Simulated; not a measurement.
# Ti4O8H4, PBE +U: a self-consistent calculation at fixed positions

Program: an electronic-structure code (development build), plane waves with its own PAW datasets. The cell is a known structure type with other elements put in, at an estimated volume. It was generated, and needn't be a real material.

## Input

Lengths are in Å, energies in eV and positions fractional. Keys for the starting density, mixing and convergence are left out.

```yaml
crystal:
  lattice:
    - [-3.99993156, 6.40815852, 1.58136806]
    - [0.0, 0.0, 3.16273611]
    - [-3.99993156, -6.40815852, -1.58136806]
  atoms:
    - { symbol: Ti, position: [0.185, 0.19, 0.565] }
    - { symbol: Ti, position: [0.685, 0.19, 0.065] }
    - { symbol: Ti, position: [0.315, 0.81, 0.935] }
    - { symbol: Ti, position: [0.815, 0.81, 0.435] }
    - { symbol: O, position: [0.065, 0.81, 0.685] }
    - { symbol: O, position: [0.565, 0.81, 0.185] }
    - { symbol: O, position: [0.435, 0.19, 0.815] }
    - { symbol: O, position: [0.935, 0.19, 0.315] }
    - { symbol: O, position: [0.298, 0.577, 0.452] }
    - { symbol: O, position: [0.798, 0.577, 0.952] }
    - { symbol: O, position: [0.202, 0.423, 0.048] }
    - { symbol: O, position: [0.702, 0.423, 0.548] }
    - { symbol: H, position: [0.0, 0.0, 0.0] }
    - { symbol: H, position: [0.5, 0.0, 0.5] }
    - { symbol: H, position: [0.25, 0.0, 0.25] }
    - { symbol: H, position: [0.75, 0.0, 0.75] }
kpoints:
  mp_grid: { grid: [3, 6, 3], shift: [0.5, 0.0, 0.5] }
magnetization:
  spin_polarized: true
scf:
  occupations: { method: fermi_dirac }
hamiltonian:
  pseudopotentials: { kind: paw }
  xc: pbe
  hubbard:
    projectors: all-electron-ortho-atomic
    sites: [{ species: Ti, l: d, u_eff: 2.4 }]
basis:
  ecutwfc: 420
```

## Result

- Free energy: -14592.9023 eV per cell, -912.0564 eV per atom (its zero depends on the PAW datasets)
- Energy extrapolated to zero smearing: -14592.8047 eV per cell
- Valence electrons: 100
- k-points at the start of the run: 20
- Spin: collinear
- Total spin moment of the cell: about 1.7 μB

Electrons near each atom are the smooth valence density's integral over a sphere (radii in Å: Ti 1.40, O 0.95, H 0.66). The spheres may overlap, only waves up to 11 Å⁻¹ are summed, and the values aren't ionic charges. The spin moments are the program's own, from other spheres that don't overlap.

| Atom | Electrons | Spin moment, μB |
|---|---|---|
| Ti 1 | 11.21 | 0.29 |
| Ti 2 | 11.21 | 0.29 |
| Ti 3 | 11.21 | 0.29 |
| Ti 4 | 11.21 | 0.29 |
| O 5 | 5.71 | -0.02 |
| O 6 | 5.71 | -0.02 |
| O 7 | 5.71 | -0.02 |
| O 8 | 5.71 | -0.02 |
| O 9 | 5.47 | -0.01 |
| O 10 | 5.47 | -0.01 |
| O 11 | 5.47 | -0.01 |
| O 12 | 5.47 | -0.01 |
| H 13 | 0.37 | 0.02 |
| H 14 | 0.37 | 0.02 |
| H 15 | 0.37 | 0.02 |
| H 16 | 0.37 | 0.02 |

Long-wave Fourier components of the smooth valence density, as its integral over the cell times exp(-iG·r), in electrons:

| h k l | d, Å | Re | Im |
|---|---|---|---|
| 1 0 -1 | 6.408 | -30.2 | 0.00 |
| 0 0 2 | 3.393 | 23.9 | 0.00 |
| 2 0 0 | 3.393 | -23.9 | 0.00 |
| 2 0 -2 | 3.204 | -1.35 | 0.00 |
| 0 1 0 | 3.071 | 3.31 | 0.00 |
| 1 1 -1 | 3.071 | 3.31 | 0.00 |
| 1 -1 -1 | 2.542 | -37.1 | 0.00 |
| 2 1 -2 | 2.542 | -37.1 | 0.00 |
| 1 0 -3 | 2.501 | 5.14 | 0.00 |
| 3 0 -1 | 2.501 | -5.14 | 0.00 |
| 0 1 -2 | 2.436 | 1.04 | 0.00 |
| 1 1 1 | 2.436 | 1.04 | 0.00 |
| 2 1 0 | 2.436 | -1.04 | 0.00 |
| 1 -1 1 | 2.436 | -1.04 | 0.00 |

This state isn't known to be the ground state.
